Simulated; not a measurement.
# As2Li2O6, BLYP: a self-consistent calculation at fixed positions

Program: an electronic-structure code (development build), plane waves with its own PAW datasets. The cell is strained, with displaced atoms. It was generated, and needn't be a real material.

## Input

Lengths are in Å, energies in eV and positions fractional. Keys for the starting density, mixing and convergence are left out.

```yaml
crystal:
  lattice:
    - [2.537363, 4.300816, -0.076556]
    - [-2.60621, 4.340565, 0.060629]
    - [-0.1122, -2.889519, 4.748787]
  atoms:
    - { symbol: As, position: [0.342531, 0.336379, 0.014186] }
    - { symbol: As, position: [0.647772, 0.672223, 0.981629] }
    - { symbol: Li, position: [0.14432, 0.136785, 0.422909] }
    - { symbol: Li, position: [0.848971, 0.853996, 0.572256] }
    - { symbol: O, position: [0.294744, 0.54444, 0.778698] }
    - { symbol: O, position: [0.935701, 0.297681, 0.770736] }
    - { symbol: O, position: [0.548386, 0.942178, 0.784867] }
    - { symbol: O, position: [0.695413, 0.456172, 0.211728] }
    - { symbol: O, position: [0.077455, 0.676364, 0.209921] }
    - { symbol: O, position: [0.444909, 0.08112, 0.22565] }
kpoints:
  mp_grid: { grid: [4, 4, 4], shift: [0.5, 0.5, 0.5] }
magnetization:
  spin_polarized: false
scf:
  occupations: { method: fermi_dirac, width: 0.0931 }
  lower_state_search: "off"
hamiltonian:
  pseudopotentials: { kind: paw }
  xc: blyp
basis:
  ecutwfc: 420
```

## Result

- Free energy: -13559.2762 eV per cell, -1355.9276 eV per atom (its zero depends on the PAW datasets)
- Energy extrapolated to zero smearing: -13559.2762 eV per cell
- Valence electrons: 72
- k-points at the start of the run: 32
- Spin: not polarised

Electrons near each atom are the smooth valence density's integral over a sphere (radii in Å: As 1.40, Li 1.40, O 0.95). The spheres may overlap, only waves up to 11 Å⁻¹ are summed, and the values aren't ionic charges.

| Atom | Electrons |
|---|---|
| As 1 | 15.75 |
| As 2 | 15.30 |
| Li 3 | 2.88 |
| Li 4 | 2.89 |
| O 5 | 5.77 |
| O 6 | 5.69 |
| O 7 | 5.74 |
| O 8 | 5.78 |
| O 9 | 5.74 |
| O 10 | 5.71 |

Long-wave Fourier components of the smooth valence density, as the integral over the cell of the density times exp(-iG·r), in electrons:

| h k l | d, Å | Re | Im |
|---|---|---|---|
| 0 0 1 | 4.738 | 26.3 | 0.40 |
| 0 1 0 | 4.300 | -13.3 | -0.63 |
| 1 1 -1 | 4.139 | -12.6 | 0.45 |
| 1 0 0 | 4.133 | -14.2 | -1.05 |
| 1 0 -1 | 3.817 | -14.1 | -0.76 |
| 0 1 -1 | 3.695 | -12.9 | -0.11 |
| 1 1 0 | 3.684 | -14.0 | 0.60 |
| 0 1 1 | 2.840 | -13.1 | 1.16 |
| 1 1 -2 | 2.750 | -12.0 | 0.64 |
| 1 0 1 | 2.697 | -14.0 | -0.18 |
| 1 -1 0 | 2.568 | 9.56 | 1.17 |
| 1 2 -1 | 2.529 | 10.2 | 0.15 |
| 2 1 -1 | 2.495 | 9.41 | 0.78 |
| 1 0 -2 | 2.441 | -6.10 | 1.51 |

This state isn't known to be the ground state.
